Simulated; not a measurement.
# Br4Rb2I2Pd, a composed functional: a self-consistent calculation at fixed positions

Program: an electronic-structure code (development build), plane waves with its own PAW datasets. The cell is strained, with displaced atoms. It was generated, and needn't be a real material.

## Input

Lengths are in Å, energies in eV and positions fractional. Keys for the starting density, mixing and convergence are left out.

```yaml
crystal:
  lattice:
    - [-4.14303, 4.049517, 4.267471]
    - [4.106873, -4.218211, 4.391004]
    - [4.270255, 4.345435, -4.424705]
  atoms:
    - { symbol: Br, position: [0.200359, 0.20246, 0.387035] }
    - { symbol: Br, position: [0.241242, 0.762101, 0.999474] }
    - { symbol: Br, position: [0.758541, 0.754556, 0.571913] }
    - { symbol: Br, position: [0.8015, 0.213843, 0.019526] }
    - { symbol: Rb, position: [0.210032, 0.690929, 0.459928] }
    - { symbol: Rb, position: [0.739602, 0.309338, 0.468136] }
    - { symbol: I, position: [0.322474, 0.332059, 0.963415] }
    - { symbol: I, position: [0.68513, 0.612222, 0.988141] }
    - { symbol: Pd, position: [0.016149, 0.011857, 0.040551] }
kpoints:
  mp_grid: { grid: [3, 3, 3], shift: [0.5, 0.0, 0.5] }
magnetization:
  spin_polarized: false
scf:
  occupations: { method: gaussian, width: 0.2183 }
  lower_state_search: "off"
hamiltonian:
  pseudopotentials: { kind: paw }
  xc: { exchange: { b88: 0.87, slater: 0.13 }, correlation: pbe }
basis:
  ecutwfc: 420
```

## Result

- Free energy: -39605.4774 eV per cell, -4400.6086 eV per atom (its zero depends on the PAW datasets)
- Energy extrapolated to zero smearing: -39605.4767 eV per cell
- Valence electrons: 98
- k-points at the start of the run: 14
- Spin: not polarised

Electrons near each atom are the smooth valence density's integral over a sphere (radii in Å: Br 1.40, Rb 1.40, I 1.40, Pd 1.40). The spheres may overlap, only waves up to 11 Å⁻¹ are summed, and the values aren't ionic charges.

| Atom | Electrons |
|---|---|
| Br 1 | 6.49 |
| Br 2 | 6.01 |
| Br 3 | 6.06 |
| Br 4 | 6.10 |
| Rb 5 | 7.45 |
| Rb 6 | 7.47 |
| I 7 | 15.05 |
| I 8 | 15.06 |
| Pd 9 | 17.49 |

Long-wave Fourier components of the smooth valence density, as its integral over the cell times exp(-iG·r), in electrons:

| h k l | d, Å | Re | Im |
|---|---|---|---|
| 0 1 -1 | 6.141 | 7.08 | 1.63 |
| 1 0 -1 | 6.040 | 6.54 | 4.75 |
| 0 0 1 | 6.017 | 32.4 | -4.65 |
| 0 1 0 | 5.996 | -4.12 | -3.93 |
| 1 0 0 | 5.912 | 8.98 | -1.08 |
| 1 -1 0 | 5.839 | 30.9 | -5.98 |
| 1 1 -1 | 4.327 | 12.2 | 3.11 |
| 1 -1 1 | 4.194 | 32.4 | 0.48 |
| 1 -1 -1 | 4.187 | 31.8 | -3.83 |
| 1 1 -2 | 3.568 | 16.8 | 3.03 |
| 0 1 -2 | 3.525 | -12.3 | 10.2 |
| 0 2 -1 | 3.512 | 17.9 | -1.27 |
| 1 0 -2 | 3.504 | -5.35 | 9.86 |
| 1 1 0 | 3.460 | 12.0 | -4.58 |

This state isn't known to be the ground state.
